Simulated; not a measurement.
# Ag2Te4Ga2, PBE: a self-consistent calculation at fixed positions

Program: an electronic-structure code (development build), plane waves with its own PAW datasets. The cell is strained, with displaced atoms. It was generated, and needn't be a real material.

## Input

Lengths are in Å, energies in eV and positions fractional. Keys for the starting density, mixing and convergence are left out.

```yaml
crystal:
  lattice:
    - [-0.121063, 6.570017, 0.277912]
    - [6.515355, -0.121063, 0.17633]
    - [3.029734, 2.96062, -5.796921]
  atoms:
    - { symbol: Ag, position: [0.022771, 0.987296, 0.962446] }
    - { symbol: Ag, position: [0.747618, 0.158582, 0.558343] }
    - { symbol: Te, position: [0.395639, 0.364931, 0.748054] }
    - { symbol: Te, position: [0.610699, 0.085157, 0.257661] }
    - { symbol: Te, position: [0.889022, 0.826029, 0.762321] }
    - { symbol: Te, position: [0.151089, 0.656935, 0.231665] }
    - { symbol: Ga, position: [0.51192, 0.522273, 0.972959] }
    - { symbol: Ga, position: [0.277195, 0.81056, 0.451595] }
kpoints:
  mp_grid: { grid: [3, 3, 3], shift: [0.0, 0.0, 0.0] }
magnetization:
  spin_polarized: false
scf:
  occupations: { method: fermi_dirac }
  lower_state_search: "off"
hamiltonian:
  pseudopotentials: { kind: paw }
  xc: pbe
basis:
  ecutwfc: 420
```

## Result

- Free energy: -50667.2789 eV per cell, -6333.4099 eV per atom (its zero depends on the PAW datasets)
- Energy extrapolated to zero smearing: -50667.2694 eV per cell
- Valence electrons: 128
- k-points at the start of the run: 14
- Spin: not polarised

Electrons near each atom are the smooth valence density's integral over a sphere (radii in Å: Ag 1.40, Te 1.40, Ga 1.40). The spheres may overlap, only waves up to 11 Å⁻¹ are summed, and the values aren't ionic charges.

| Atom | Electrons |
|---|---|
| Ag 1 | 18.18 |
| Ag 2 | 18.06 |
| Te 3 | 14.13 |
| Te 4 | 14.21 |
| Te 5 | 14.32 |
| Te 6 | 14.15 |
| Ga 7 | 11.89 |
| Ga 8 | 12.14 |

Long-wave Fourier components of the smooth valence density, as the integral over the cell of the density times exp(-iG·r), in electrons:

| h k l | d, Å | Re | Im |
|---|---|---|---|
| 0 0 1 | 6.000 | 2.80 | 8.59 |
| 1 0 0 | 5.972 | 0.09 | 2.08 |
| 0 1 0 | 5.860 | 20.3 | 5.71 |
| 0 1 1 | 5.586 | 1.91 | 5.57 |
| 1 0 1 | 5.547 | -2.30 | -2.71 |
| 1 -1 0 | 4.711 | 1.15 | -2.31 |
| 1 1 1 | 4.523 | -0.32 | 0.84 |
| 1 1 0 | 3.800 | 43.5 | 42.9 |
| 1 -1 -1 | 3.745 | 39.2 | -54.8 |
| 1 -1 1 | 3.667 | 48.7 | 37.9 |
| 1 0 -1 | 3.555 | 17.3 | -9.72 |
| 0 1 -1 | 3.498 | -15.5 | 9.03 |
| 1 1 2 | 3.450 | 46.9 | -36.2 |
| 0 1 2 | 3.324 | -2.28 | -0.28 |

This state isn't known to be the ground state.
